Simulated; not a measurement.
# CuZn7F16, PBE +U: a self-consistent calculation at fixed positions

Program: an electronic-structure code (development build), plane waves with its own PAW datasets. The cell is a crystal's, with a point defect. It was generated, and needn't be a real material.

## Input

Lengths are in Å, energies in eV and positions fractional. Keys for the starting density, mixing and convergence are left out.

```yaml
crystal:
  lattice:
    - [4.72340706, 4.72340706, 0.0]
    - [-4.72340706, 4.72340706, 0.0]
    - [0.0, 0.0, 6.23489732]
  atoms:
    - { symbol: Cu, position: [0.0, 0.0, 0.0], spin: -4.21 }
    - { symbol: Zn, position: [0.0, 0.0, 0.5], spin: 0.6 }
    - { symbol: Zn, position: [0.5, 0.5, 0.0], spin: 0.6 }
    - { symbol: Zn, position: [0.5, 0.5, 0.5], spin: 0.6 }
    - { symbol: Zn, position: [0.5, 0.0, 0.25], spin: 0.6 }
    - { symbol: Zn, position: [0.5, 0.0, 0.75], spin: 0.6 }
    - { symbol: Zn, position: [0.0, 0.5, 0.25], spin: 0.6 }
    - { symbol: Zn, position: [0.0, 0.5, 0.75], spin: 0.6 }
    - { symbol: F, position: [0.322149681, 0.0, 0.0], spin: 0.6 }
    - { symbol: F, position: [0.304, 0.0, 0.5], spin: 0.6 }
    - { symbol: F, position: [0.804, 0.5, 0.0], spin: 0.6 }
    - { symbol: F, position: [0.804, 0.5, 0.5], spin: 0.6 }
    - { symbol: F, position: [0.677850319, 0.0, 0.0], spin: 0.6 }
    - { symbol: F, position: [0.696, 0.0, 0.5], spin: 0.6 }
    - { symbol: F, position: [0.196, 0.5, 0.0], spin: 0.6 }
    - { symbol: F, position: [0.196, 0.5, 0.5], spin: 0.6 }
    - { symbol: F, position: [0.5, 0.696, 0.25], spin: 0.6 }
    - { symbol: F, position: [0.5, 0.696, 0.75], spin: 0.6 }
    - { symbol: F, position: [0.0, 0.207673382, 0.264889518], spin: 0.6 }
    - { symbol: F, position: [0.0, 0.207673382, 0.735110482], spin: 0.6 }
    - { symbol: F, position: [0.5, 0.304, 0.25], spin: 0.6 }
    - { symbol: F, position: [0.5, 0.304, 0.75], spin: 0.6 }
    - { symbol: F, position: [0.0, 0.792326618, 0.264889518], spin: 0.6 }
    - { symbol: F, position: [0.0, 0.792326618, 0.735110482], spin: 0.6 }
kpoints:
  mp_grid: { grid: [3, 3, 3], shift: [0.5, 0.5, 0.5] }
magnetization:
  spin_polarized: true
scf:
  occupations: { method: gaussian, width: 0.0151 }
  lower_state_search: "off"
hamiltonian:
  pseudopotentials: { kind: paw }
  xc: pbe
  hubbard:
    projectors: all-electron-ortho-atomic
    sites: [{ species: Cu, l: d, u_eff: 3.33 }]
basis:
  ecutwfc: 420
total_charge: 1
```

## Result

- Free energy: -42802.7358 eV per cell, -1783.4473 eV per atom (its zero depends on the PAW datasets)
- Valence electrons: 214
- Spin: collinear

Electrons near each atom are the smooth valence density's integral over a sphere (radii in Å: Cu 1.40, Zn 1.40, F 0.96). The spheres may overlap, only waves up to 11 Å⁻¹ are summed, and the values aren't ionic charges. The spin moments are the program's own, from other spheres that don't overlap.

| Atom | Electrons | Spin moment, μB |
|---|---|---|
| Cu 1 | 18.04 | -0.78 |
| Zn 2 | 11.61 | -0.06 |
| Zn 3 | 11.55 | -0.05 |
| Zn 4 | 11.54 | -0.06 |
| Zn 5 | 11.71 | -0.05 |
| Zn 6 | 11.71 | -0.05 |
| Zn 7 | 11.71 | -0.07 |
| Zn 8 | 11.71 | -0.07 |
| F 9 | 6.72 | -0.08 |
| F 10 | 6.72 | -0.03 |
| F 11 | 6.72 | -0.04 |
| F 12 | 6.72 | -0.05 |
| F 13 | 6.72 | -0.08 |
| F 14 | 6.72 | -0.03 |
| F 15 | 6.72 | -0.04 |
| F 16 | 6.72 | -0.05 |
| F 17 | 6.72 | -0.04 |
| F 18 | 6.72 | -0.04 |
| F 19 | 6.71 | -0.06 |
| F 20 | 6.71 | -0.06 |
| F 21 | 6.72 | -0.04 |
| F 22 | 6.72 | -0.04 |
| F 23 | 6.71 | -0.06 |
| F 24 | 6.71 | -0.06 |

Eigenvalues of the Hubbard occupation matrices (spin up; spin down):

- Cu 1 3d: 0.27 0.97 1.00 1.00 1.00; 0.99 0.99 1.00 1.00 1.00

Long-wave Fourier components of the smooth valence density, as its integral over the cell times exp(-iG·r), in electrons:

| h k l | d, Å | Re | Im |
|---|---|---|---|
| 0 1 0 | 6.680 | 4.88 | 0.00 |
| 1 0 0 | 6.680 | 5.36 | 0.00 |
| 0 0 1 | 6.235 | 4.22 | 0.00 |
| 1 1 0 | 4.723 | 3.45 | 0.00 |
| 1 -1 0 | 4.723 | 3.45 | 0.00 |
| 0 1 1 | 4.558 | 5.89 | 0.00 |
| 0 1 -1 | 4.558 | 5.89 | 0.00 |
| 1 0 1 | 4.558 | 2.86 | 0.00 |
| 1 0 -1 | 4.558 | 2.86 | 0.00 |
| 1 1 1 | 3.765 | 4.51 | 0.00 |
| 1 1 -1 | 3.765 | 4.51 | 0.00 |
| 1 -1 1 | 3.765 | 4.51 | 0.00 |
| 1 -1 -1 | 3.765 | 4.51 | 0.00 |
| 0 2 0 | 3.340 | 84.3 | 0.00 |

This state isn't known to be the ground state.
